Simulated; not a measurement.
# Ni2Ag4O4, r2SCAN +U: a self-consistent calculation at fixed positions

Program: an electronic-structure code (development build), plane waves with its own PAW datasets. The cell matches entry 1509683 of the Crystallography Open Database, at 1.005 times its volume per atom.

## Input

Lengths are in Å, energies in eV and positions fractional. Keys for the starting density, mixing and convergence are left out.

```yaml
crystal:
  lattice:
    - [1.462092, 2.53242, 0.0]
    - [-2.924184, 3.37656, 8.023732]
    - [1.462092, 0.84414, 8.023732]
  atoms:
    - { symbol: Ni, position: [0.0, 0.0, 0.0], spin: 2.0 }
    - { symbol: Ni, position: [0.5, 0.5, 0.5], spin: -2.0 }
    - { symbol: Ag, position: [0.179075, 0.606975, 0.034875] }
    - { symbol: Ag, position: [0.679075, 0.106975, 0.534875] }
    - { symbol: Ag, position: [0.320925, 0.893025, 0.465125] }
    - { symbol: Ag, position: [0.820925, 0.393025, 0.965125] }
    - { symbol: O, position: [0.436165, 0.187945, 0.939725] }
    - { symbol: O, position: [0.936165, 0.687945, 0.439725] }
    - { symbol: O, position: [0.063835, 0.312055, 0.560275] }
    - { symbol: O, position: [0.563835, 0.812055, 0.060275] }
kpoints:
  mp_grid: { grid: [6, 4, 4], shift: [0.5, 0.5, 0.5] }
magnetization:
  spin_polarized: true
scf:
  occupations: { method: fermi_dirac, width: 0.0161 }
hamiltonian:
  pseudopotentials: { kind: paw }
  xc: r2scan
  hubbard:
    projectors: all-electron-ortho-atomic
    sites: [{ species: Ni, l: d, u_eff: 1.27 }]
    double_counting: amf
basis:
  ecutwfc: 500
```

## Result

- Free energy: -44377.1043 eV per cell, -4437.7104 eV per atom (its zero depends on the PAW datasets)
- Energy extrapolated to zero smearing: -44377.1025 eV per cell
- Valence electrons: 136
- k-points at the start of the run: 48
- Spin: collinear
- Total spin moment of the cell: about 0.0 μB

Electrons near each atom are the smooth valence density's integral over a sphere (radii in Å: Ni 1.38, Ag 1.40, O 0.95). The spheres may overlap, only waves up to 11 Å⁻¹ are summed, and the values aren't ionic charges. The spin moments are the program's own, from other spheres that don't overlap.

| Atom | Electrons | Spin moment, μB |
|---|---|---|
| Ni 1 | 18.21 | 1.15 |
| Ni 2 | 18.21 | -1.15 |
| Ag 3 | 18.04 | -0.01 |
| Ag 4 | 18.04 | 0.01 |
| Ag 5 | 18.04 | 0.01 |
| Ag 6 | 18.04 | -0.01 |
| O 7 | 5.66 | -0.03 |
| O 8 | 5.66 | 0.03 |
| O 9 | 5.66 | 0.03 |
| O 10 | 5.66 | -0.03 |

Long-wave Fourier components of the smooth valence density, as its integral over the cell times exp(-iG·r), in electrons:

| h k l | d, Å | Re | Im |
|---|---|---|---|
| 0 1 1 | 8.024 | 5.53 | 0.00 |
| 0 2 2 | 4.012 | 17.1 | 0.00 |
| 0 3 3 | 2.675 | 54.2 | 0.00 |
| 1 0 1 | 2.518 | 23.3 | 0.00 |
| 1 1 0 | 2.518 | 23.3 | 0.00 |
| 0 2 0 | 2.518 | 23.3 | 0.00 |
| 1 -1 0 | 2.478 | -14.3 | 0.00 |
| 1 2 1 | 2.478 | -14.3 | 0.00 |
| 0 1 -1 | 2.478 | -14.3 | 0.00 |
| 1 0 -1 | 2.334 | 33.8 | 0.00 |
| 1 1 2 | 2.334 | 33.8 | 0.00 |
| 0 3 1 | 2.334 | 33.9 | 0.00 |
| 1 3 2 | 2.241 | 68.0 | 0.00 |
| 1 -2 -1 | 2.241 | 68.0 | 0.00 |

This state isn't known to be the ground state.
